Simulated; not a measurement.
# Sr4Pd4Al2, PBE: a self-consistent calculation at fixed positions

Program: an electronic-structure code (development build), plane waves with its own PAW datasets. The cell matches entry 1561386 of the Crystallography Open Database, at 0.971 times its volume per atom.

## Input

Lengths are in Å, energies in eV and positions fractional. Keys for the starting density, mixing and convergence are left out.

```yaml
crystal:
  lattice:
    - [-5.156753, 0.0, 2.992546]
    - [5.156753, 0.0, 2.992546]
    - [0.0, 7.715646, 2.992546]
  atoms:
    - { symbol: Sr, position: [0.30638, 0.6416, 0.09872] }
    - { symbol: Sr, position: [0.74032, 0.4051, 0.90128] }
    - { symbol: Sr, position: [0.3916, 0.55638, 0.59872] }
    - { symbol: Sr, position: [0.1551, 0.99032, 0.40128] }
    - { symbol: Pd, position: [0.74642, 0.069, 0.24458] }
    - { symbol: Pd, position: [0.31358, 0.991, 0.75542] }
    - { symbol: Pd, position: [0.819, 0.99642, 0.74458] }
    - { symbol: Pd, position: [0.741, 0.56358, 0.25542] }
    - { symbol: Al, position: [0.0, 0.0, 0.0] }
    - { symbol: Al, position: [0.75, 0.25, 0.5] }
kpoints:
  mp_grid: { grid: [4, 4, 3], shift: [0.5, 0.5, 0.5] }
magnetization:
  spin_polarized: false
scf:
  occupations: { method: fermi_dirac }
  lower_state_search: "off"
hamiltonian:
  pseudopotentials: { kind: paw }
  xc: pbe
basis:
  ecutwfc: 420
```

## Result

- Free energy: -43149.9674 eV per cell, -4314.9967 eV per atom (its zero depends on the PAW datasets)
- Energy extrapolated to zero smearing: -43149.8851 eV per cell
- Valence electrons: 118
- k-points at the start of the run: 16
- Spin: not polarised

Electrons near each atom are the smooth valence density's integral over a sphere (radii in Å: Sr 1.40, Pd 1.40, Al 1.40). The spheres may overlap, only waves up to 11 Å⁻¹ are summed, and the values aren't ionic charges.

| Atom | Electrons |
|---|---|
| Sr 1 | 8.08 |
| Sr 2 | 8.08 |
| Sr 3 | 8.08 |
| Sr 4 | 8.08 |
| Pd 5 | 17.34 |
| Pd 6 | 17.34 |
| Pd 7 | 17.34 |
| Pd 8 | 17.34 |
| Al 9 | 2.23 |
| Al 10 | 2.23 |

Long-wave Fourier components of the smooth valence density, as its integral over the cell times exp(-iG·r), in electrons:

| h k l | d, Å | Re | Im |
|---|---|---|---|
| 0 1 0 | 4.908 | 22.1 | 3.47 |
| 0 1 1 | 4.908 | -3.47 | 22.1 |
| 1 0 0 | 4.908 | -3.47 | 22.1 |
| 1 0 1 | 4.908 | 22.1 | 3.47 |
| 1 -1 1 | 4.287 | -8.91 | 0.00 |
| 1 -1 -1 | 4.287 | -8.91 | 0.00 |
| 0 0 2 | 3.858 | -44.9 | 0.00 |
| 0 1 2 | 3.649 | -20.1 | 7.21 |
| 0 1 -1 | 3.649 | -7.21 | -20.1 |
| 1 0 2 | 3.649 | -7.21 | -20.1 |
| 1 0 -1 | 3.649 | -20.1 | 7.21 |
| 1 -1 2 | 3.089 | 18.5 | -0.01 |
| 1 -1 -2 | 3.089 | -18.5 | -0.01 |
| 1 -2 0 | 2.927 | -7.60 | 7.26 |

This state isn't known to be the ground state.
